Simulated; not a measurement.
# HSe2Cr, PBE0: a self-consistent calculation at fixed positions

Program: an electronic-structure code (development build), plane waves with its own PAW datasets. The cell is a known structure type with other elements put in, at an estimated volume. It was generated, and needn't be a real material.

## Input

Lengths are in Å, energies in eV and positions fractional. Keys for the starting density, mixing and convergence are left out.

```yaml
crystal:
  lattice:
    - [3.334878, 0.0, 0.0]
    - [-1.667439, 2.888091, 0.0]
    - [-1.667439, 0.962694, 6.887182]
  atoms:
    - { symbol: H, position: [0.1667, 0.8333, 0.5001], spin: 0.0 }
    - { symbol: Se, position: [0.39, 0.61, 0.17], spin: 0.0 }
    - { symbol: Cr, position: [0.0, 0.0, 0.0], spin: 3.0 }
    - { symbol: Se, position: [0.61, 0.39, 0.83], spin: 0.0 }
kpoints:
  mp_grid: { grid: [4, 4, 2], shift: [0, 0, 0] }
magnetization:
  spin_polarized: true
scf:
  occupations: { method: fermi_dirac }
hamiltonian:
  pseudopotentials: { kind: paw }
  xc: pbe0
basis:
  ecutwfc: 420
```

## Result

The hybrid ran on the mesh above. Its free energy and density were then corrected to a 6×6×3 mesh, by adding the change that a PBE run showed between the two meshes.

- Free energy: -14331.3301 eV per cell, -3582.8325 eV per atom (its zero depends on the PAW datasets)
- Valence electrons: 47
- k-points at the start of the run: 14
- Spin: collinear
- Total spin moment of the cell: about 2.2 μB

Electrons near each atom are the smooth valence density's integral over a sphere (radii in Å: H 0.66, Se 1.40, Cr 1.40). The spheres may overlap, only waves up to 11 Å⁻¹ are summed, and the values aren't ionic charges. The spin moments are the program's own, from other spheres that don't overlap.

| Atom | Electrons | Spin moment, μB |
|---|---|---|
| H 1 | 0.45 | -0.74 |
| Se 2 | 15.43 | 0.00 |
| Cr 3 | 14.54 | 2.42 |
| Se 4 | 15.43 | 0.00 |

Long-wave Fourier components of the smooth valence density, as its integral over the cell times exp(-iG·r), in electrons:

| h k l | d, Å | Re | Im |
|---|---|---|---|
| 0 0 1 | 6.887 | 26.0 | 0.00 |
| 0 0 2 | 3.444 | -1.65 | -0.01 |
| 0 1 0 | 2.860 | -6.83 | 0.48 |
| 1 0 0 | 2.860 | -6.83 | -0.48 |
| 1 -1 -1 | 2.860 | -6.84 | 0.48 |
| 0 1 1 | 2.781 | 12.6 | -0.46 |
| 1 0 -1 | 2.781 | 12.6 | 0.46 |
| 1 -1 0 | 2.781 | 12.6 | -0.46 |
| 0 1 -1 | 2.521 | -9.84 | -0.42 |
| 1 0 1 | 2.521 | -9.84 | 0.42 |
| 1 -1 -2 | 2.521 | -9.83 | -0.41 |
| 0 1 2 | 2.367 | 25.4 | 0.38 |
| 1 0 -2 | 2.367 | 25.4 | -0.38 |
| 1 -1 1 | 2.367 | 25.4 | 0.37 |

This state isn't known to be the ground state.
